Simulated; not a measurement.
# Sn2Au2O4Be, r2SCAN: a self-consistent calculation at fixed positions

Program: an electronic-structure code (development build), plane waves with its own PAW datasets. The cell is a crystal's, with a point defect. It was generated, and needn't be a real material.

## Input

Lengths are in Å, energies in eV and positions fractional. Keys for the starting density, mixing and convergence are left out.

```yaml
crystal:
  lattice:
    - [4.071063, -0.000988, 0.000753]
    - [2.036973, -5.945175, 0.006819]
    - [-0.001098, 0.006441, -5.948694]
  atoms:
    - { symbol: Sn, position: [0.336893, 0.358658, 0.740146] }
    - { symbol: Sn, position: [0.669422, 0.640727, 0.240152] }
    - { symbol: Au, position: [0.95709, 0.036832, 0.753331] }
    - { symbol: Au, position: [0.030195, 0.960689, 0.252396] }
    - { symbol: O, position: [0.12931, 0.759913, 0.001025] }
    - { symbol: O, position: [0.876988, 0.230552, 0.514267] }
    - { symbol: O, position: [0.87045, 0.246065, 0.990104] }
    - { symbol: O, position: [0.090836, 0.76481, 0.49483] }
    - { symbol: Be, position: [0.40516, 0.245524, 0.26471] }
kpoints:
  mp_grid: { grid: [5, 3, 3], shift: [0.5, 0.0, 0.5] }
magnetization:
  spin_polarized: false
scf:
  occupations: { method: fermi_dirac }
  lower_state_search: "off"
hamiltonian:
  pseudopotentials: { kind: paw }
  xc: r2scan
basis:
  ecutwfc: 500
```

## Result

- Free energy: -40757.4816 eV per cell, -4528.6091 eV per atom (its zero depends on the PAW datasets)
- Energy extrapolated to zero smearing: -40757.4106 eV per cell
- Valence electrons: 92
- k-points at the start of the run: 23
- Spin: not polarised

Electrons near each atom are the smooth valence density's integral over a sphere (radii in Å: Sn 1.40, Au 1.40, O 0.95, Be 1.31). The spheres may overlap, only waves up to 11 Å⁻¹ are summed, and the values aren't ionic charges.

| Atom | Electrons |
|---|---|
| Sn 1 | 12.04 |
| Sn 2 | 12.02 |
| Au 3 | 18.54 |
| Au 4 | 18.51 |
| O 5 | 5.66 |
| O 6 | 5.73 |
| O 7 | 5.67 |
| O 8 | 5.68 |
| Be 9 | 1.30 |

Long-wave Fourier components of the smooth valence density, as its integral over the cell times exp(-iG·r), in electrons:

| h k l | d, Å | Re | Im |
|---|---|---|---|
| 0 0 1 | 5.949 | -0.02 | -0.80 |
| 0 1 0 | 5.945 | 18.9 | -1.09 |
| 0 1 -1 | 4.210 | -23.2 | 0.80 |
| 0 1 1 | 4.200 | 22.0 | 0.98 |
| 1 1 0 | 3.852 | 34.9 | 2.85 |
| 1 0 0 | 3.851 | 31.3 | 1.52 |
| 1 1 -1 | 3.235 | 15.5 | -2.97 |
| 1 0 1 | 3.233 | 7.63 | 0.63 |
| 1 0 -1 | 3.232 | -9.04 | 0.05 |
| 1 1 1 | 3.232 | -14.2 | -0.90 |
| 0 0 2 | 2.974 | -22.0 | -1.05 |
| 0 2 0 | 2.972 | -0.54 | 0.43 |
| 1 2 0 | 2.840 | 25.5 | 0.59 |
| 1 -1 0 | 2.839 | 24.4 | -0.40 |

This state isn't known to be the ground state.
